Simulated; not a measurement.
# YbP2CoNi, PBE +U: a self-consistent calculation at fixed positions

Program: an electronic-structure code (development build), plane waves with its own PAW datasets. The cell is a crystal's, with a point defect. It was generated, and needn't be a real material.

## Input

Lengths are in Å, energies in eV and positions fractional. Keys for the starting density, mixing and convergence are left out.

```yaml
crystal:
  lattice:
    - [0.027915, 3.750798, 0.057825]
    - [3.843342, 0.027915, -0.016814]
    - [1.95608, 1.819023, -4.652151]
  atoms:
    - { symbol: Yb, position: [0.014629, 0.995935, 0.001911] }
    - { symbol: P, position: [0.386139, 0.362465, 0.228226] }
    - { symbol: P, position: [0.6604, 0.627204, 0.751819] }
    - { symbol: Co, position: [0.756035, 0.202682, 0.497468] }
    - { symbol: Ni, position: [0.268647, 0.777359, 0.485396] }
kpoints:
  mp_grid: { grid: [5, 5, 4], shift: [0.0, 0.5, 0.5] }
magnetization:
  spin_polarized: false
scf:
  occupations: { method: fermi_dirac }
hamiltonian:
  pseudopotentials: { kind: paw }
  xc: pbe
  hubbard:
    projectors: atomic
    sites:
      - { species: Co, l: d, u_eff: 5.41 }
      - { species: Ni, l: d, u_eff: 1.07 }
      - { species: Yb, l: f, u_eff: 2.6 }
basis:
  ecutwfc: 420
```

## Result

- Free energy: -26272.3077 eV per cell, -5254.4615 eV per atom (its zero depends on the PAW datasets)
- Energy extrapolated to zero smearing: -26272.2485 eV per cell
- Valence electrons: 69
- k-points at the start of the run: 50
- Spin: not polarised

Electrons near each atom are the smooth valence density's integral over a sphere (radii in Å: Yb 1.40, P 1.39, Co 1.39, Ni 1.38). The spheres may overlap, only waves up to 11 Å⁻¹ are summed, and the values aren't ionic charges.

| Atom | Electrons |
|---|---|
| Yb 1 | 22.29 |
| P 2 | 5.24 |
| P 3 | 5.26 |
| Co 4 | 17.47 |
| Ni 5 | 18.33 |

Eigenvalues of the Hubbard occupation matrices (for one spin):

- Yb 1 4f: 0.97 0.97 0.98 0.98 0.99 0.99 0.99
- Co 4 3d: 0.80 0.85 0.87 0.89 0.90
- Ni 5 3d: 0.90 0.91 0.92 0.93 0.93

Long-wave Fourier components of the smooth valence density, as its integral over the cell times exp(-iG·r), in electrons:

| h k l | d, Å | Re | Im |
|---|---|---|---|
| 0 0 1 | 4.671 | -10.2 | -1.91 |
| 0 1 1 | 3.565 | 8.84 | -1.66 |
| 0 1 0 | 3.543 | 21.4 | 1.65 |
| 1 0 0 | 3.517 | 13.7 | -2.02 |
| 1 0 1 | 3.443 | 14.1 | -0.63 |
| 1 1 1 | 2.704 | -6.23 | -2.10 |
| 1 -1 0 | 2.664 | -6.37 | 0.97 |
| 1 0 -1 | 2.432 | 17.5 | -0.78 |
| 0 1 2 | 2.430 | 18.8 | 1.70 |
| 0 1 -1 | 2.409 | 9.13 | -0.43 |
| 1 0 2 | 2.360 | 15.6 | -2.50 |
| 1 1 0 | 2.356 | 35.6 | -1.45 |
| 1 -1 -1 | 2.342 | 35.9 | -5.67 |
| 0 0 2 | 2.335 | 34.5 | 1.94 |

This state isn't known to be the ground state.
